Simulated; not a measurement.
# Cl2Si4Cr2, r2SCAN with spin-orbit coupling: a self-consistent calculation at fixed positions

Program: an electronic-structure code (development build), plane waves with its own PAW datasets. The cell is a known structure type with other elements put in, then strained and with its atoms displaced. It was generated, and needn't be a real material.

## Input

Lengths are in Å, energies in eV and positions fractional. Keys for the starting density, mixing and convergence are left out.

```yaml
crystal:
  lattice:
    - [2.039216, 3.513158, 0.057445]
    - [-2.015785, 3.49963, 0.042481]
    - [0.040787, 0.157253, 11.207614]
  atoms:
    - { symbol: Cl, position: [0.997307, 0.010248, 0.187836] }
    - { symbol: Cl, position: [0.005962, 0.000712, 0.810732] }
    - { symbol: Si, position: [0.334504, 0.34164, 0.994225] }
    - { symbol: Si, position: [0.662671, 0.66979, 0.008394] }
    - { symbol: Si, position: [0.330913, 0.33464, 0.361922] }
    - { symbol: Si, position: [0.665284, 0.665077, 0.640583] }
    - { symbol: Cr, position: [0.328923, 0.352996, 0.58346], spin: 3, spin_axis: [0.00364, 0.01403, 0.99989] }
    - { symbol: Cr, position: [0.661826, 0.670789, 0.416447], spin: -3, spin_axis: [0.00364, 0.01403, 0.99989] }
kpoints:
  mp_grid: { grid: [5, 5, 2], shift: [0.0, 0.5, 0.5] }
magnetization:
  noncollinear: true
  spin_orbit: true
scf:
  occupations: { method: fermi_dirac }
hamiltonian:
  pseudopotentials: { kind: paw_fr }
  xc: r2scan
basis:
  ecutwfc: 500
```

## Result

- Free energy: -11481.0924 eV per cell, -1435.1365 eV per atom (its zero depends on the PAW datasets)
- Energy extrapolated to zero smearing: -11481.0051 eV per cell
- Valence electrons: 58
- k-points at the start of the run: 50
- Spin: spinor wavefunctions
- Total spin moment of the cell: about (0.0, 0.0, 0.0) μB

Electrons near each atom are the smooth valence density's integral over a sphere (radii in Å: Cl 1.28, Si 1.40, Cr 1.40). The spheres may overlap, only waves up to 11 Å⁻¹ are summed, and the values aren't ionic charges. The spin moments are the program's own, under a smooth weight round each atom that overlaps its neighbours', so an atom can show some of a neighbour's spin and they needn't add up to the total.

| Atom | Electrons | Spin moment (x, y, z), μB |
|---|---|---|
| Cl 1 | 6.13 | 0.00, 0.00, 0.01 |
| Cl 2 | 6.13 | 0.00, 0.00, -0.01 |
| Si 3 | 3.28 | 0.00, 0.00, -0.01 |
| Si 4 | 3.28 | 0.00, 0.00, 0.01 |
| Si 5 | 3.38 | 0.00, 0.00, 0.23 |
| Si 6 | 3.36 | 0.00, 0.00, -0.22 |
| Cr 7 | 13.30 | 0.01, 0.04, 2.79 |
| Cr 8 | 13.30 | -0.01, -0.04, -2.79 |

Long-wave Fourier components of the smooth valence density, as its integral over the cell times exp(-iG·r), in electrons:

| h k l | d, Å | Re | Im |
|---|---|---|---|
| 0 0 1 | 11.204 | -15.9 | -0.01 |
| 0 0 2 | 5.602 | 8.48 | -0.14 |
| 0 0 3 | 3.735 | -1.81 | -0.26 |
| 1 0 0 | 3.520 | -4.82 | -0.42 |
| 1 1 0 | 3.505 | -3.73 | 0.07 |
| 0 1 0 | 3.500 | -5.65 | 0.59 |
| 1 0 1 | 3.378 | 18.4 | 0.49 |
| 1 1 1 | 3.373 | 3.42 | -0.01 |
| 0 1 1 | 3.348 | 18.4 | -1.36 |
| 1 0 -1 | 3.339 | 4.13 | -0.01 |
| 0 1 -1 | 3.333 | 5.49 | -0.12 |
| 1 1 -1 | 3.319 | 17.7 | -0.93 |
| 1 1 2 | 3.010 | 2.26 | -0.25 |
| 1 0 2 | 3.008 | -22.6 | -0.55 |

This state isn't known to be the ground state.
